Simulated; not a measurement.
# N4H8MnCl2, r2SCAN: a self-consistent calculation at fixed positions

Program: an electronic-structure code (development build), plane waves with its own PAW datasets. The cell is a slab in vacuum. It was generated, and needn't be a real material.

## Input

Lengths are in Å, energies in eV and positions fractional. Keys for the starting density, mixing and convergence are left out.

```yaml
crystal:
  lattice:
    - [5.880656, 0.0, 0.0]
    - [0.737176, 6.044916, 0.0]
    - [0.0, 0.0, 19.92112258]
  atoms:
    - { symbol: "N", position: [0.303253, 0.910278, 0.49481003] }
    - { symbol: "N", position: [0.174056, 0.790647, 0.44835191] }
    - { symbol: "N", position: [0.790306, 0.182108, 0.44568863] }
    - { symbol: "N", position: [0.906818, 0.310928, 0.49524924] }
    - { symbol: H, position: [0.37431, 0.030928, 0.46501533] }
    - { symbol: H, position: [0.061966, 0.715825, 0.47440804] }
    - { symbol: H, position: [0.708662, 0.062647, 0.47187434] }
    - { symbol: H, position: [0.025842, 0.373271, 0.46282828] }
    - { symbol: Mn, position: [0.108473, 0.108863, 0.57250332] }
    - { symbol: Cl, position: [0.394563, 0.391497, 0.57146841] }
    - { symbol: Cl, position: [0.831784, 0.832084, 0.57331722] }
    - { symbol: H, position: [0.446028, 0.799388, 0.51218303] }
    - { symbol: H, position: [0.286761, 0.654715, 0.42668278] }
    - { symbol: H, position: [0.651506, 0.293834, 0.42788148] }
    - { symbol: H, position: [0.806703, 0.437166, 0.5087137] }
kpoints:
  mp_grid: { grid: [3, 3, 1], shift: [0.5, 0.0, 0.0] }
magnetization:
  spin_polarized: false
scf:
  occupations: { method: fermi_dirac }
  lower_state_search: "off"
hamiltonian:
  pseudopotentials: { kind: paw }
  xc: r2scan
efield:
  axis: 3
  dipole_correction: true
basis:
  ecutwfc: 500
```

## Result

- Free energy: -7737.9187 eV per cell, -515.8612 eV per atom (its zero depends on the PAW datasets)
- Energy extrapolated to zero smearing: -7737.7987 eV per cell
- Valence electrons: 57
- k-points at the start of the run: 5
- Spin: not polarised

Electrons near each atom are the smooth valence density's integral over a sphere (radii in Å: N 1.02, H 0.66, Mn 1.40, Cl 1.28). The spheres may overlap, only waves up to 11 Å⁻¹ are summed, and the values aren't ionic charges.

| Atom | Electrons |
|---|---|
| N 1 | 5.38 |
| N 2 | 5.43 |
| N 3 | 5.34 |
| N 4 | 5.47 |
| H 5 | 0.88 |
| H 6 | 1.02 |
| H 7 | 0.90 |
| H 8 | 0.91 |
| Mn 9 | 13.96 |
| Cl 10 | 6.17 |
| Cl 11 | 6.19 |
| H 12 | 0.87 |
| H 13 | 0.86 |
| H 14 | 0.91 |
| H 15 | 1.10 |

Long-wave Fourier components of the smooth valence density, as its integral over the cell times exp(-iG·r), in electrons:

| h k l | d, Å | Re | Im |
|---|---|---|---|
| 0 0 1 | 19.921 | -52.6 | 7.60 |
| 0 0 2 | 9.961 | 40.6 | -12.6 |
| 0 0 3 | 6.640 | -24.3 | 13.6 |
| 0 1 0 | 6.045 | 13.6 | -8.37 |
| 1 0 0 | 5.837 | 13.8 | -8.04 |
| 0 1 1 | 5.785 | -9.70 | 10.3 |
| 0 1 -1 | 5.785 | -15.2 | 4.99 |
| 1 0 1 | 5.602 | -9.81 | 9.90 |
| 1 0 -1 | 5.602 | -15.6 | 4.84 |
| 0 1 2 | 5.168 | 4.49 | -10.2 |
| 0 1 -2 | 5.168 | 14.3 | -1.01 |
| 1 0 2 | 5.036 | 4.53 | -9.90 |
| 1 0 -2 | 5.036 | 14.7 | -1.14 |
| 0 0 4 | 4.980 | 8.01 | -10.5 |

This state isn't known to be the ground state.
